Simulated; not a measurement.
# N2Ca3, r2SCAN: a self-consistent calculation at fixed positions

Program: an electronic-structure code (development build), plane waves with its own PAW datasets. The cell is a crystal's, with a point defect. It was generated, and needn't be a real material.

## Input

Lengths are in Å, energies in eV and positions fractional. Keys for the starting density, mixing and convergence are left out.

```yaml
crystal:
  lattice:
    - [5.434075, 3.023175, -0.114215]
    - [-1.92074, 3.212629, -0.140347]
    - [-1.843845, 0.839864, 5.993802]
  atoms:
    - { symbol: "N", position: [0.994027, 0.022998, 0.985027] }
    - { symbol: "N", position: [0.489421, 0.520621, 0.994468] }
    - { symbol: Ca, position: [0.121412, 0.585423, 0.797486] }
    - { symbol: Ca, position: [0.646438, 0.109331, 0.791796] }
    - { symbol: Ca, position: [0.883465, 0.392131, 0.215935] }
kpoints:
  mp_grid: { grid: [3, 5, 3], shift: [0.5, 0.0, 0.0] }
magnetization:
  spin_polarized: false
scf:
  occupations: { method: fermi_dirac }
  lower_state_search: "off"
hamiltonian:
  pseudopotentials: { kind: paw }
  xc: r2scan
basis:
  ecutwfc: 500
```

## Result

- Free energy: -6235.2774 eV per cell, -1247.0555 eV per atom (its zero depends on the PAW datasets)
- Energy extrapolated to zero smearing: -6235.2090 eV per cell
- Valence electrons: 40
- k-points at the start of the run: 23
- Spin: not polarised

Electrons near each atom are the smooth valence density's integral over a sphere (radii in Å: N 1.02, Ca 1.40). The spheres may overlap, only waves up to 11 Å⁻¹ are summed, and the values aren't ionic charges.

| Atom | Electrons |
|---|---|
| N 1 | 4.70 |
| N 2 | 4.52 |
| Ca 3 | 8.57 |
| Ca 4 | 8.58 |
| Ca 5 | 8.45 |

Long-wave Fourier components of the smooth valence density, as the integral over the cell of the density times exp(-iG·r), in electrons:

| h k l | d, Å | Re | Im |
|---|---|---|---|
| 1 0 0 | 6.083 | 7.07 | 6.23 |
| 0 0 1 | 6.028 | 16.3 | 8.39 |
| 1 0 -1 | 4.806 | -2.37 | 5.24 |
| 1 0 1 | 3.899 | 5.05 | -2.96 |
| 0 1 0 | 3.647 | -5.51 | -4.85 |
| 0 1 1 | 3.490 | -4.34 | 3.47 |
| 1 -1 -1 | 3.170 | 5.89 | 6.81 |
| 1 1 0 | 3.152 | 5.14 | 5.01 |
| 1 -1 0 | 3.104 | -9.94 | 3.72 |
| 2 0 0 | 3.042 | 6.51 | -4.62 |
| 0 0 2 | 3.014 | -7.96 | 4.64 |
| 2 0 -1 | 2.973 | -9.35 | 0.10 |
| 1 0 -2 | 2.954 | -5.54 | -3.26 |
| 1 1 1 | 2.902 | -9.49 | 1.39 |

This state isn't known to be the ground state.
